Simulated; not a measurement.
# GdS2Cr, PBE +U: a self-consistent calculation at fixed positions

Program: an electronic-structure code (development build), plane waves with its own PAW datasets. The cell is a known structure type with other elements put in, at an estimated volume. It was generated, and needn't be a real material.

## Input

Lengths are in Å, energies in eV and positions fractional. Keys for the starting density, mixing and convergence are left out.

```yaml
crystal:
  lattice:
    - [1.8387649, 3.18483379, 0.0]
    - [-1.8387649, 3.18483379, 0.0]
    - [0.0, -2.12322185, 7.21373687]
  atoms:
    - { symbol: Gd, position: [0.0, 0.0, 0.0], spin: 0.65 }
    - { symbol: S, position: [0.142, 0.142, 0.426] }
    - { symbol: S, position: [0.26, 0.26, 0.78] }
    - { symbol: Cr, position: [0.858, 0.858, 0.574], spin: 0.31 }
kpoints:
  mp_grid: { grid: [6, 6, 3], shift: [0.0, 0.0, 0.5] }
magnetization:
  spin_polarized: true
scf:
  occupations: { method: fermi_dirac }
hamiltonian:
  pseudopotentials: { kind: paw }
  xc: pbe
  hubbard:
    projectors: all-electron-ortho-atomic
    sites:
      - { species: Cr, l: d, u_eff: 1.87 }
      - { species: Gd, l: f, u_eff: 4.05 }
basis:
  ecutwfc: 420
```

## Result

- Free energy: -14515.2751 eV per cell, -3628.8188 eV per atom (its zero depends on the PAW datasets)
- Valence electrons: 44
- Spin: collinear
- Total spin moment of the cell: about 12.0 μB

Electrons near each atom are the smooth valence density's integral over a sphere (radii in Å: Gd 1.40, S 1.32, Cr 1.40). The spheres may overlap, only waves up to 11 Å⁻¹ are summed, and the values aren't ionic charges. The spin moments are the program's own, from other spheres that don't overlap.

| Atom | Electrons | Spin moment, μB |
|---|---|---|
| Gd 1 | 15.83 | 7.26 |
| S 2 | 5.46 | -0.15 |
| S 3 | 5.59 | -0.04 |
| Cr 4 | 13.35 | 3.33 |

Long-wave Fourier components of the smooth valence density, as its integral over the cell times exp(-iG·r), in electrons:

| h k l | d, Å | Re | Im |
|---|---|---|---|
| 0 0 1 | 7.214 | 0.76 | 8.52 |
| 0 0 2 | 3.607 | 17.1 | -4.10 |
| 1 1 -1 | 3.151 | 18.5 | -2.46 |
| 0 1 0 | 3.151 | 18.5 | 2.46 |
| 1 0 0 | 3.151 | 18.5 | 2.46 |
| 1 1 0 | 3.055 | 5.25 | 7.01 |
| 0 1 -1 | 3.055 | 5.26 | -7.01 |
| 1 0 -1 | 3.055 | 5.26 | -7.01 |
| 0 1 1 | 2.745 | 1.66 | -3.34 |
| 1 0 1 | 2.745 | 1.66 | -3.34 |
| 1 1 -2 | 2.745 | 1.66 | 3.34 |
| 0 1 -2 | 2.565 | 5.73 | 8.13 |
| 1 0 -2 | 2.565 | 5.73 | 8.13 |
| 1 1 1 | 2.565 | 5.73 | -8.12 |

This state isn't known to be the ground state.
